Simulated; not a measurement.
# Gd2, HSE06: a self-consistent calculation at fixed positions

Program: an electronic-structure code (development build), plane waves with its own PAW datasets. The cell is a known structure type with other elements put in, at an estimated volume. It was generated, and needn't be a real material.

## Input

Lengths are in Å, energies in eV and positions fractional. Keys for the starting density, mixing and convergence are left out.

```yaml
crystal:
  lattice:
    - [1.799722, 3.117206, 0.0]
    - [-1.799722, 3.117206, 0.0]
    - [0.0, 0.0, 5.633865]
  atoms:
    - { symbol: Gd, position: [0.33333, 0.33334, 0.25], spin: 7.0 }
    - { symbol: Gd, position: [0.66666, 0.66667, 0.75], spin: 7.0 }
kpoints:
  mp_grid: { grid: [4, 4, 2], shift: [0, 0, 0] }
magnetization:
  spin_polarized: true
scf:
  occupations: { method: fermi_dirac }
hamiltonian:
  pseudopotentials: { kind: paw }
  xc: hse06
basis:
  ecutwfc: 420
```

## Result

The hybrid ran on the mesh above. Its free energy and density were then corrected to a 6×6×3 mesh, by adding the change that a PBE run showed between the two meshes.

- Free energy: -18669.8226 eV per cell, -9334.9113 eV per atom (its zero depends on the PAW datasets)
- Valence electrons: 36
- k-points at the start of the run: 8
- Spin: collinear
- Total spin moment of the cell: about 15.6 μB

Electrons near each atom are the smooth valence density's integral over a sphere (radii in Å: Gd 1.40). The spheres may overlap, only waves up to 11 Å⁻¹ are summed, and the values aren't ionic charges. The spin moments are the program's own, from other spheres that don't overlap.

| Atom | Electrons | Spin moment, μB |
|---|---|---|
| Gd 1 | 15.70 | 7.54 |
| Gd 2 | 15.70 | 7.54 |

Long-wave Fourier components of the smooth valence density, as its integral over the cell times exp(-iG·r), in electrons:

| h k l | d, Å | Re | Im |
|---|---|---|---|
| 0 1 0 | 3.117 | -10.6 | 0.00 |
| 1 0 0 | 3.117 | -10.6 | 0.00 |
| 1 1 0 | 3.117 | -10.6 | 0.00 |
| 0 0 2 | 2.817 | -19.5 | 0.00 |
| 1 0 1 | 2.728 | -16.4 | 0.00 |
| 1 0 -1 | 2.728 | 16.4 | 0.00 |
| 0 1 1 | 2.728 | -16.4 | 0.00 |
| 0 1 -1 | 2.728 | 16.4 | 0.00 |
| 1 1 1 | 2.728 | 16.4 | 0.00 |
| 1 1 -1 | 2.728 | -16.4 | 0.00 |
| 0 1 2 | 2.090 | 7.07 | 0.00 |
| 0 1 -2 | 2.090 | 7.07 | 0.00 |
| 1 0 2 | 2.090 | 7.07 | 0.00 |
| 1 0 -2 | 2.090 | 7.07 | 0.00 |

This state isn't known to be the ground state.
